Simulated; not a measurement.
# Rh4Si4, r2SCAN: a self-consistent calculation at fixed positions

Program: an electronic-structure code (development build), plane waves with its own PAW datasets. The cell matches entry 1540903 of the Crystallography Open Database, at 0.996 times its volume per atom.

## Input

Lengths are in Å, energies in eV and positions fractional. Keys for the starting density, mixing and convergence are left out.

```yaml
crystal:
  lattice:
    - [4.582052, 0.0, 0.0]
    - [0.0, 4.562078, 0.0]
    - [2.165749, 0.0, 4.971756]
  atoms:
    - { symbol: Rh, position: [0.2, 0.8501, 0.1006] }
    - { symbol: Rh, position: [0.3, 0.3501, 0.3994] }
    - { symbol: Rh, position: [0.8, 0.1499, 0.8994] }
    - { symbol: Rh, position: [0.7, 0.6499, 0.6006] }
    - { symbol: Si, position: [0.197, 0.862, 0.606] }
    - { symbol: Si, position: [0.303, 0.362, 0.894] }
    - { symbol: Si, position: [0.803, 0.138, 0.394] }
    - { symbol: Si, position: [0.697, 0.638, 0.106] }
kpoints:
  mp_grid: { grid: [4, 4, 4], shift: [0.5, 0.5, 0.5] }
magnetization:
  spin_polarized: false
scf:
  occupations: { method: fermi_dirac }
  lower_state_search: "off"
hamiltonian:
  pseudopotentials: { kind: paw }
  xc: r2scan
basis:
  ecutwfc: 500
```

## Result

- Free energy: -28223.3769 eV per cell, -3527.9221 eV per atom (its zero depends on the PAW datasets)
- Energy extrapolated to zero smearing: -28223.3687 eV per cell
- Valence electrons: 84
- k-points at the start of the run: 16
- Spin: not polarised

Electrons near each atom are the smooth valence density's integral over a sphere (radii in Å: Rh 1.40, Si 1.40). The spheres may overlap, only waves up to 11 Å⁻¹ are summed, and the values aren't ionic charges.

| Atom | Electrons |
|---|---|
| Rh 1 | 16.73 |
| Rh 2 | 16.73 |
| Rh 3 | 16.73 |
| Rh 4 | 16.73 |
| Si 5 | 3.84 |
| Si 6 | 3.84 |
| Si 7 | 3.84 |
| Si 8 | 3.84 |

Long-wave Fourier components of the smooth valence density, as the integral over the cell of the density times exp(-iG·r), in electrons:

| h k l | d, Å | Re | Im |
|---|---|---|---|
| 1 0 1 | 4.121 | -13.9 | 0.00 |
| 0 1 1 | 3.361 | 19.4 | 0.00 |
| 0 1 -1 | 3.361 | 19.4 | 0.00 |
| 1 1 0 | 3.090 | 9.01 | 0.00 |
| 1 -1 0 | 3.090 | 9.01 | 0.00 |
| 1 1 1 | 3.058 | 30.4 | 0.00 |
| 1 -1 1 | 3.058 | -30.4 | 0.00 |
| 1 0 -1 | 2.718 | 29.4 | 0.00 |
| 0 0 2 | 2.486 | 11.2 | 0.00 |
| 1 1 -1 | 2.335 | 15.1 | 0.00 |
| 1 -1 -1 | 2.335 | -15.1 | 0.00 |
| 1 1 2 | 2.294 | -16.1 | 0.00 |
| 1 -1 2 | 2.294 | -16.1 | 0.00 |
| 0 2 0 | 2.281 | -10.0 | 0.00 |

This state isn't known to be the ground state.
